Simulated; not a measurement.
# S4Nb2Sn2, r2SCAN with spin-orbit coupling: a self-consistent calculation at fixed positions

Program: an electronic-structure code (development build), plane waves with its own PAW datasets. The cell is strained, with displaced atoms. It was generated, and needn't be a real material.

## Input

Lengths are in Å, energies in eV and positions fractional. Keys for the starting density, mixing and convergence are left out.

```yaml
crystal:
  lattice:
    - [3.293961, -0.001494, 0.01318]
    - [-1.648274, 2.849474, 0.002382]
    - [0.068875, 0.054136, 17.425988]
  atoms:
    - { symbol: S, position: [0.989718, 0.016096, 0.160236] }
    - { symbol: S, position: [0.004418, 0.987328, 0.657196] }
    - { symbol: S, position: [0.97122, 0.977546, 0.338116] }
    - { symbol: S, position: [0.996384, 0.968885, 0.835137] }
    - { symbol: Nb, position: [0.326748, 0.656345, 0.247644], spin: 1, spin_axis: [0.00395, 0.00311, 0.99999] }
    - { symbol: Nb, position: [0.663386, 0.347347, 0.752743], spin: -1, spin_axis: [0.00395, 0.00311, 0.99999] }
    - { symbol: Sn, position: [0.038776, 0.012469, 0.002976] }
    - { symbol: Sn, position: [0.006803, 0.987116, 0.50319] }
kpoints:
  mp_grid: { grid: [6, 6, 1], shift: [0.0, 0.5, 0.5] }
magnetization:
  noncollinear: true
  spin_orbit: true
scf:
  occupations: { method: cold, width: 0.0114 }
hamiltonian:
  pseudopotentials: { kind: paw_fr }
  xc: r2scan
basis:
  ecutwfc: 500
```

## Result

- Free energy: -24802.7554 eV per cell, -3100.3444 eV per atom (its zero depends on the PAW datasets)
- Energy extrapolated to zero smearing: -24802.7554 eV per cell
- Valence electrons: 78
- k-points at the start of the run: 36
- Spin: spinor wavefunctions
- Total spin moment of the cell: about (0.0, 0.0, 0.1) μB

Electrons near each atom are the smooth valence density's integral over a sphere (radii in Å: S 1.32, Nb 1.40, Sn 1.40). The spheres may overlap, only waves up to 11 Å⁻¹ are summed, and the values aren't ionic charges. The spin moments are the program's own, under a smooth weight round each atom that overlaps its neighbours', so an atom can show some of a neighbour's spin and they needn't add up to the total.

| Atom | Electrons | Spin moment (x, y, z), μB |
|---|---|---|
| S 1 | 5.60 | 0.00, 0.00, 0.01 |
| S 2 | 5.49 | 0.00, 0.00, 0.00 |
| S 3 | 5.53 | 0.00, 0.00, 0.00 |
| S 4 | 5.67 | 0.00, 0.00, 0.01 |
| Nb 5 | 11.58 | 0.00, 0.00, 0.03 |
| Nb 6 | 11.62 | 0.00, 0.00, 0.03 |
| Sn 7 | 12.09 | 0.00, 0.00, 0.00 |
| Sn 8 | 12.09 | 0.00, 0.00, 0.00 |

Long-wave Fourier components of the smooth valence density, as the integral over the cell of the density times exp(-iG·r), in electrons:

| h k l | d, Å | Re | Im |
|---|---|---|---|
| 0 0 1 | 17.425 | 0.22 | 0.01 |
| 0 0 2 | 8.713 | -7.51 | -1.21 |
| 0 0 3 | 5.808 | -1.05 | 0.06 |
| 0 0 4 | 4.356 | 29.3 | -2.28 |
| 0 0 5 | 3.485 | 1.87 | 0.09 |
| 0 0 6 | 2.904 | 12.7 | -0.85 |
| 1 -1 0 | 2.853 | 19.1 | -2.64 |
| 1 0 0 | 2.850 | 18.4 | -1.80 |
| 0 1 0 | 2.849 | 17.7 | 0.87 |
| 1 0 1 | 2.818 | -10.8 | -1.87 |
| 1 -1 1 | 2.817 | 12.0 | 0.23 |
| 0 1 1 | 2.814 | 9.65 | -1.52 |
| 1 -1 -1 | 2.814 | -12.4 | -0.72 |
| 1 0 -1 | 2.809 | 10.1 | -1.28 |

This state isn't known to be the ground state.
